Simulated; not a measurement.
# Er2K2P2, PBE: a self-consistent calculation at fixed positions

Program: an electronic-structure code (development build), plane waves with its own PAW datasets. The cell is a known structure type with other elements put in, then strained and with its atoms displaced. It was generated, and needn't be a real material.

## Input

Lengths are in Å, energies in eV and positions fractional. Keys for the starting density, mixing and convergence are left out.

```yaml
crystal:
  lattice:
    - [4.50658, 0.092094, 0.077096]
    - [0.092094, 4.603189, -0.080401]
    - [0.138287, -0.144214, 7.836035]
  atoms:
    - { symbol: Er, position: [0.978274, 0.96782, 0.047524] }
    - { symbol: Er, position: [0.531747, 0.52463, 0.025646] }
    - { symbol: K, position: [0.463004, 0.029024, 0.651614] }
    - { symbol: K, position: [0.034213, 0.511482, 0.351475] }
    - { symbol: P, position: [0.482936, 0.014953, 0.210756] }
    - { symbol: P, position: [0.062153, 0.514104, 0.804186] }
kpoints:
  mp_grid: { grid: [4, 4, 3], shift: [0.0, 0.0, 0.0] }
magnetization:
  spin_polarized: false
scf:
  occupations: { method: fermi_dirac }
  lower_state_search: "off"
hamiltonian:
  pseudopotentials: { kind: paw }
  xc: pbe
basis:
  ecutwfc: 420
```

## Result

- Free energy: -28762.4786 eV per cell, -4793.7464 eV per atom (its zero depends on the PAW datasets)
- Energy extrapolated to zero smearing: -28761.9619 eV per cell
- Valence electrons: 72
- k-points at the start of the run: 26
- Spin: not polarised

Electrons near each atom are the smooth valence density's integral over a sphere (radii in Å: Er 1.40, K 1.40, P 1.39). The spheres may overlap, only waves up to 11 Å⁻¹ are summed, and the values aren't ionic charges.

| Atom | Electrons |
|---|---|
| Er 1 | 20.27 |
| Er 2 | 20.22 |
| K 3 | 7.87 |
| K 4 | 7.90 |
| P 5 | 4.74 |
| P 6 | 4.47 |

Long-wave Fourier components of the smooth valence density, as its integral over the cell times exp(-iG·r), in electrons:

| h k l | d, Å | Re | Im |
|---|---|---|---|
| 0 0 1 | 7.829 | 32.8 | -9.25 |
| 0 1 0 | 4.598 | -0.22 | 5.65 |
| 1 0 0 | 4.502 | -0.04 | 1.34 |
| 0 1 -1 | 4.030 | -2.98 | 4.39 |
| 1 0 1 | 3.964 | 1.85 | 0.14 |
| 0 0 2 | 3.914 | 21.1 | -14.4 |
| 0 1 1 | 3.902 | 1.37 | 8.25 |
| 1 0 -1 | 3.843 | -2.30 | 13.1 |
| 1 1 0 | 3.285 | 14.0 | 2.04 |
| 1 -1 0 | 3.152 | 16.0 | -2.82 |
| 0 1 -2 | 3.036 | -3.24 | 20.1 |
| 1 1 -1 | 3.030 | 30.5 | 5.45 |
| 1 1 1 | 3.029 | 32.8 | -7.00 |
| 1 0 2 | 3.008 | 1.28 | 13.6 |

This state isn't known to be the ground state.
